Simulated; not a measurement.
# Hg2F4O8, BLYP: a self-consistent calculation at fixed positions

Program: an electronic-structure code (development build), plane waves with its own PAW datasets. The cell is a known structure type with other elements put in, at an estimated volume, with no exact symmetry. It was generated, and needn't be a real material.

## Input

Lengths are in Å, energies in eV and positions fractional. Keys for the starting density, mixing and convergence are left out.

```yaml
crystal:
  lattice:
    - [-0.10051124, 4.38941466, 4.35053069]
    - [4.26397402, 0.03542157, 4.21459687]
    - [4.34841126, 4.33791908, -0.04901465]
  atoms:
    - { symbol: Hg, position: [0.376918, 0.365007, 0.393104] }
    - { symbol: Hg, position: [0.642984, 0.59662, 0.633683] }
    - { symbol: F, position: [0.976506, 0.032927, 0.965941] }
    - { symbol: F, position: [0.519965, 0.965875, 0.994519] }
    - { symbol: F, position: [0.012572, 0.033134, 0.477325] }
    - { symbol: F, position: [0.998763, 0.498471, 0.996614] }
    - { symbol: O, position: [0.233253, 0.209023, 0.245324] }
    - { symbol: O, position: [0.191165, 0.767961, 0.777213] }
    - { symbol: O, position: [0.251051, 0.237516, 0.790466] }
    - { symbol: O, position: [0.760696, 0.17079, 0.787545] }
    - { symbol: O, position: [0.818967, 0.241937, 0.244377] }
    - { symbol: O, position: [0.766021, 0.759764, 0.798438] }
    - { symbol: O, position: [0.220146, 0.841512, 0.224501] }
    - { symbol: O, position: [0.759621, 0.7527, 0.195968] }
kpoints:
  mp_grid: { grid: [4, 4, 4], shift: [0.5, 0.0, 0.0] }
magnetization:
  spin_polarized: false
scf:
  occupations: { method: fermi_dirac }
  lower_state_search: "off"
hamiltonian:
  pseudopotentials: { kind: paw }
  xc: blyp
basis:
  ecutwfc: 420
```

## Result

- Free energy: -35427.3768 eV per cell, -2530.5269 eV per atom (its zero depends on the PAW datasets)
- Energy extrapolated to zero smearing: -35427.0733 eV per cell
- Valence electrons: 116
- k-points at the start of the run: 32
- Spin: not polarised

Electrons near each atom are the smooth valence density's integral over a sphere (radii in Å: Hg 1.40, F 0.96, O 0.95). The spheres may overlap, only waves up to 11 Å⁻¹ are summed, and the values aren't ionic charges.

| Atom | Electrons |
|---|---|
| Hg 1 | 18.59 |
| Hg 2 | 18.55 |
| F 3 | 6.42 |
| F 4 | 6.43 |
| F 5 | 6.44 |
| F 6 | 6.41 |
| O 7 | 5.28 |
| O 8 | 5.23 |
| O 9 | 5.35 |
| O 10 | 5.32 |
| O 11 | 5.26 |
| O 12 | 5.28 |
| O 13 | 5.23 |
| O 14 | 5.27 |

Long-wave Fourier components of the smooth valence density, as its integral over the cell times exp(-iG·r), in electrons:

| h k l | d, Å | Re | Im |
|---|---|---|---|
| 1 0 0 | 5.118 | -2.65 | 2.52 |
| 0 0 1 | 5.037 | -3.32 | 2.52 |
| 1 1 1 | 4.962 | -1.37 | 0.67 |
| 0 1 0 | 4.907 | -3.67 | -4.24 |
| 0 1 1 | 4.353 | 2.45 | 3.17 |
| 1 0 1 | 4.345 | -0.67 | 2.78 |
| 1 1 0 | 4.303 | -0.94 | -4.07 |
| 1 0 -1 | 3.128 | 27.1 | 4.50 |
| 2 1 1 | 3.089 | -28.1 | 2.93 |
| 1 -1 0 | 3.080 | 27.6 | -2.37 |
| 1 1 2 | 3.071 | -27.8 | 5.00 |
| 0 1 -1 | 3.028 | 26.7 | 8.11 |
| 1 2 1 | 2.997 | -27.4 | -1.44 |
| 1 -1 -1 | 2.661 | -24.2 | 4.29 |

This state isn't known to be the ground state.
